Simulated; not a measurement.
# Zn12Sc, r2SCAN: a self-consistent calculation at fixed positions

Program: an electronic-structure code (development build), plane waves with its own PAW datasets. The cell is a slab in vacuum. It was generated, and needn't be a real material.

## Input

Lengths are in Å, energies in eV and positions fractional. Keys for the starting density, mixing and convergence are left out.

```yaml
crystal:
  lattice:
    - [5.010627, 0.0, 0.0]
    - [-2.554607, -6.107634, 0.0]
    - [0.0, 0.0, 21.85569043]
  atoms:
    - { symbol: Zn, position: [0.09299, 0.525858, 0.59258632] }
    - { symbol: Zn, position: [0.822658, 0.986096, 0.46222452] }
    - { symbol: Zn, position: [0.577451, 0.477914, 0.60156101] }
    - { symbol: Zn, position: [0.313261, 0.989, 0.46948153] }
    - { symbol: Sc, position: [0.627289, 0.997264, 0.61108527] }
    - { symbol: Zn, position: [0.21784, 0.343485, 0.4300723] }
    - { symbol: Zn, position: [0.744042, 0.348548, 0.50434018] }
    - { symbol: Zn, position: [0.344563, 0.628008, 0.50017974] }
    - { symbol: Zn, position: [0.872723, 0.657581, 0.42244355] }
    - { symbol: Zn, position: [0.974358, 0.765373, 0.53842929] }
    - { symbol: Zn, position: [0.46425, 0.799998, 0.39272796] }
    - { symbol: Zn, position: [0.672751, 0.241571, 0.38891473] }
    - { symbol: Zn, position: [0.178611, 0.219422, 0.53794641] }
kpoints:
  mp_grid: { grid: [4, 3, 1], shift: [0.5, 0.5, 0.0] }
magnetization:
  spin_polarized: false
scf:
  occupations: { method: fermi_dirac }
  lower_state_search: "off"
hamiltonian:
  pseudopotentials: { kind: paw }
  xc: r2scan
efield:
  axis: 3
  dipole_correction: true
basis:
  ecutwfc: 500
```

## Result

- Free energy: -42043.8252 eV per cell, -3234.1404 eV per atom (its zero depends on the PAW datasets)
- Energy extrapolated to zero smearing: -42043.7325 eV per cell
- Valence electrons: 155
- k-points at the start of the run: 6
- Spin: not polarised

Electrons near each atom are the smooth valence density's integral over a sphere (radii in Å: Zn 1.40, Sc 1.40). The spheres may overlap, only waves up to 11 Å⁻¹ are summed, and the values aren't ionic charges.

| Atom | Electrons |
|---|---|
| Zn 1 | 11.58 |
| Zn 2 | 11.76 |
| Zn 3 | 11.34 |
| Zn 4 | 11.79 |
| Sc 5 | 9.16 |
| Zn 6 | 11.39 |
| Zn 7 | 11.49 |
| Zn 8 | 11.62 |
| Zn 9 | 11.35 |
| Zn 10 | 11.72 |
| Zn 11 | 11.33 |
| Zn 12 | 11.19 |
| Zn 13 | 11.61 |

Long-wave Fourier components of the smooth valence density, as its integral over the cell times exp(-iG·r), in electrons:

| h k l | d, Å | Re | Im |
|---|---|---|---|
| 0 0 1 | 21.856 | -138 | -4.22 |
| 0 0 2 | 10.928 | 93.2 | 7.55 |
| 0 0 3 | 7.285 | -40.0 | -9.25 |
| 0 1 0 | 6.108 | -9.60 | 0.77 |
| 0 1 1 | 5.882 | 8.11 | -8.48 |
| 0 1 -1 | 5.882 | 7.63 | 6.96 |
| 0 0 4 | 5.464 | -2.72 | 9.01 |
| 0 1 2 | 5.331 | -3.85 | 13.8 |
| 0 1 -2 | 5.331 | -2.54 | -12.6 |
| 0 1 3 | 4.680 | -1.86 | -15.3 |
| 0 1 -3 | 4.680 | -4.26 | 14.9 |
| 1 -1 0 | 4.649 | -8.60 | 1.95 |
| 1 0 0 | 4.623 | -2.64 | 2.92 |
| 1 -1 1 | 4.547 | 6.29 | 2.83 |

This state isn't known to be the ground state.
